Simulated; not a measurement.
# SrTl, a composed functional: a self-consistent calculation at fixed positions

Program: an electronic-structure code (development build), plane waves with its own PAW datasets. The cell matches entry 1540774 of the Crystallography Open Database, at 0.964 times its volume per atom.

## Input

Lengths are in Å, energies in eV and positions fractional. Keys for the starting density, mixing and convergence are left out.

```yaml
crystal:
  lattice:
    - [3.982309, 0.0, 0.0]
    - [0.0, 3.982309, 0.0]
    - [0.0, 0.0, 3.982309]
  atoms:
    - { symbol: Sr, position: [0.0, 0.0, 0.0] }
    - { symbol: Tl, position: [0.5, 0.5, 0.5] }
kpoints:
  mp_grid: { grid: [5, 5, 5], shift: [0.5, 0.5, 0.5] }
magnetization:
  spin_polarized: false
scf:
  occupations: { method: fermi_dirac }
  lower_state_search: "off"
hamiltonian:
  pseudopotentials: { kind: paw }
  xc: { exchange: { rpw86: 0.4, pbe: 0.6 }, correlation: pbe }
basis:
  ecutwfc: 420
```

## Result

- Free energy: -15037.2554 eV per cell, -7518.6277 eV per atom (its zero depends on the PAW datasets)
- Energy extrapolated to zero smearing: -15037.2307 eV per cell
- Valence electrons: 23
- k-points at the start of the run: 10
- Spin: not polarised

Electrons near each atom are the smooth valence density's integral over a sphere (radii in Å: Sr 1.40, Tl 1.40). The spheres may overlap, only waves up to 11 Å⁻¹ are summed, and the values aren't ionic charges.

| Atom | Electrons |
|---|---|
| Sr 1 | 8.05 |
| Tl 2 | 11.34 |

Long-wave Fourier components of the smooth valence density, as its integral over the cell times exp(-iG·r), in electrons:

| h k l | d, Å | Re | Im |
|---|---|---|---|
| 0 0 1 | 3.982 | -2.84 | 0.00 |
| 0 1 0 | 3.982 | -2.84 | 0.00 |
| 1 0 0 | 3.982 | -2.84 | 0.00 |
| 0 1 1 | 2.816 | 10.6 | 0.00 |
| 0 1 -1 | 2.816 | 10.6 | 0.00 |
| 1 0 1 | 2.816 | 10.6 | 0.00 |
| 1 0 -1 | 2.816 | 10.6 | 0.00 |
| 1 1 0 | 2.816 | 10.6 | 0.00 |
| 1 -1 0 | 2.816 | 10.6 | 0.00 |
| 1 1 1 | 2.299 | -1.57 | 0.00 |
| 1 1 -1 | 2.299 | -1.57 | 0.00 |
| 1 -1 1 | 2.299 | -1.57 | 0.00 |
| 1 -1 -1 | 2.299 | -1.57 | 0.00 |
| 0 0 2 | 1.991 | 6.03 | 0.00 |

This state isn't known to be the ground state.
